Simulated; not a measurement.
# As2Ta2, r2SCAN: a self-consistent calculation at fixed positions

Program: an electronic-structure code (development build), plane waves with its own PAW datasets. The cell is a known structure type with other elements put in, at an estimated volume. It was generated, and needn't be a real material.

## Input

Lengths are in Å, energies in eV and positions fractional. Keys for the starting density, mixing and convergence are left out.

```yaml
crystal:
  lattice:
    - [0.0, 3.48808, 0.0]
    - [3.48808, 0.0, 0.0]
    - [1.74404, 1.74404, -5.901553]
  atoms:
    - { symbol: As, position: [0.416, 0.416, 0.168] }
    - { symbol: As, position: [0.166, 0.666, 0.668] }
    - { symbol: Ta, position: [0.0, 0.0, 0.0] }
    - { symbol: Ta, position: [0.75, 0.25, 0.5] }
kpoints:
  mp_grid: { grid: [5, 5, 3], shift: [0.0, 0.0, 0.5] }
magnetization:
  spin_polarized: false
scf:
  occupations: { method: cold, width: 0.0659 }
  lower_state_search: "off"
hamiltonian:
  pseudopotentials: { kind: paw }
  xc: r2scan
basis:
  ecutwfc: 500
```

## Result

- Free energy: -29620.2257 eV per cell, -7405.0564 eV per atom (its zero depends on the PAW datasets)
- Energy extrapolated to zero smearing: -29620.2255 eV per cell
- Valence electrons: 56
- k-points at the start of the run: 24
- Spin: not polarised

Electrons near each atom are the smooth valence density's integral over a sphere (radii in Å: As 1.40, Ta 1.40). The spheres may overlap, only waves up to 11 Å⁻¹ are summed, and the values aren't ionic charges.

| Atom | Electrons |
|---|---|
| As 1 | 14.54 |
| As 2 | 14.54 |
| Ta 3 | 11.18 |
| Ta 4 | 11.18 |

Long-wave Fourier components of the smooth valence density, as its integral over the cell times exp(-iG·r), in electrons:

| h k l | d, Å | Re | Im |
|---|---|---|---|
| 0 1 0 | 3.345 | -7.33 | -3.42 |
| 0 1 1 | 3.345 | -7.33 | 3.42 |
| 1 0 0 | 3.345 | 3.42 | -7.33 |
| 1 0 1 | 3.345 | 3.42 | 7.33 |
| 0 0 2 | 2.951 | 2.44 | -17.0 |
| 0 1 2 | 2.610 | 14.6 | 3.61 |
| 0 1 -1 | 2.610 | 14.6 | -3.61 |
| 1 0 2 | 2.610 | -3.61 | 14.6 |
| 1 0 -1 | 2.610 | -3.61 | -14.6 |
| 1 1 0 | 2.276 | 16.7 | 14.2 |
| 1 1 2 | 2.276 | 16.7 | -14.2 |
| 1 -1 1 | 2.276 | 16.7 | -14.2 |
| 1 -1 -1 | 2.276 | 16.7 | 14.2 |
| 0 1 3 | 1.955 | 5.99 | 12.7 |

This state isn't known to be the ground state.
